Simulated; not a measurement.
# Zr6Au3, a composed functional: a self-consistent calculation at fixed positions

Program: an electronic-structure code (development build), plane waves with its own PAW datasets. The cell is a slab in vacuum. It was generated, and needn't be a real material.

## Input

Lengths are in Å, energies in eV and positions fractional. Keys for the starting density, mixing and convergence are left out.

```yaml
crystal:
  lattice:
    - [6.043587, 0.0, 0.0]
    - [0.847147, 3.079031, 0.0]
    - [0.0, 0.0, 19.686874]
  atoms:
    - { symbol: Zr, position: [0.328336, 0.346965, 0.036872] }
    - { symbol: Zr, position: [0.471759, 0.298408, 0.192145] }
    - { symbol: Zr, position: [0.641481, 0.204106, 0.333806] }
    - { symbol: Zr, position: [0.752408, 0.649756, 0.079799] }
    - { symbol: Zr, position: [0.936849, 0.448741, 0.218937] }
    - { symbol: Zr, position: [0.038307, 0.464852, 0.390961] }
    - { symbol: Au, position: [0.107513, 0.9332, 0.132633] }
    - { symbol: Au, position: [0.214188, 0.898513, 0.290853] }
    - { symbol: Au, position: [0.451313, 0.746164, 0.441022] }
kpoints:
  mp_grid: { grid: [3, 6, 1], shift: [0.5, 0.5, 0.0] }
magnetization:
  spin_polarized: false
scf:
  occupations: { method: fermi_dirac }
  lower_state_search: "off"
hamiltonian:
  pseudopotentials: { kind: paw }
  xc: { exchange: pbe, correlation: none }
basis:
  ecutwfc: 420
```

## Result

- Free energy: -63816.7918 eV per cell, -7090.7546 eV per atom (its zero depends on the PAW datasets)
- Energy extrapolated to zero smearing: -63816.6191 eV per cell
- Valence electrons: 129
- k-points at the start of the run: 9
- Spin: not polarised

Electrons near each atom are the smooth valence density's integral over a sphere (radii in Å: Zr 1.40, Au 1.40). The spheres may overlap, only waves up to 11 Å⁻¹ are summed, and the values aren't ionic charges.

| Atom | Electrons |
|---|---|
| Zr 1 | 10.06 |
| Zr 2 | 10.20 |
| Zr 3 | 10.12 |
| Zr 4 | 10.12 |
| Zr 5 | 10.53 |
| Zr 6 | 10.05 |
| Au 7 | 18.39 |
| Au 8 | 18.23 |
| Au 9 | 17.79 |

Long-wave Fourier components of the smooth valence density, as its integral over the cell times exp(-iG·r), in electrons:

| h k l | d, Å | Re | Im |
|---|---|---|---|
| 0 0 1 | 19.687 | 3.55 | -87.3 |
| 0 0 2 | 9.843 | -10.2 | -2.37 |
| 0 0 3 | 6.562 | -0.72 | -25.6 |
| 1 0 0 | 5.827 | -1.08 | -22.7 |
| 1 0 1 | 5.587 | -2.83 | -6.63 |
| 1 0 -1 | 5.587 | 27.2 | 7.02 |
| 1 0 2 | 5.014 | -14.5 | -9.75 |
| 1 0 -2 | 5.014 | -16.9 | 15.1 |
| 0 0 4 | 4.922 | -9.85 | 0.78 |
| 1 0 3 | 4.357 | -1.42 | 5.65 |
| 1 0 -3 | 4.357 | -2.61 | -6.90 |
| 0 0 5 | 3.937 | -2.68 | -10.7 |
| 1 0 4 | 3.760 | -12.0 | -11.9 |
| 1 0 -4 | 3.760 | -13.1 | 1.35 |

This state isn't known to be the ground state.
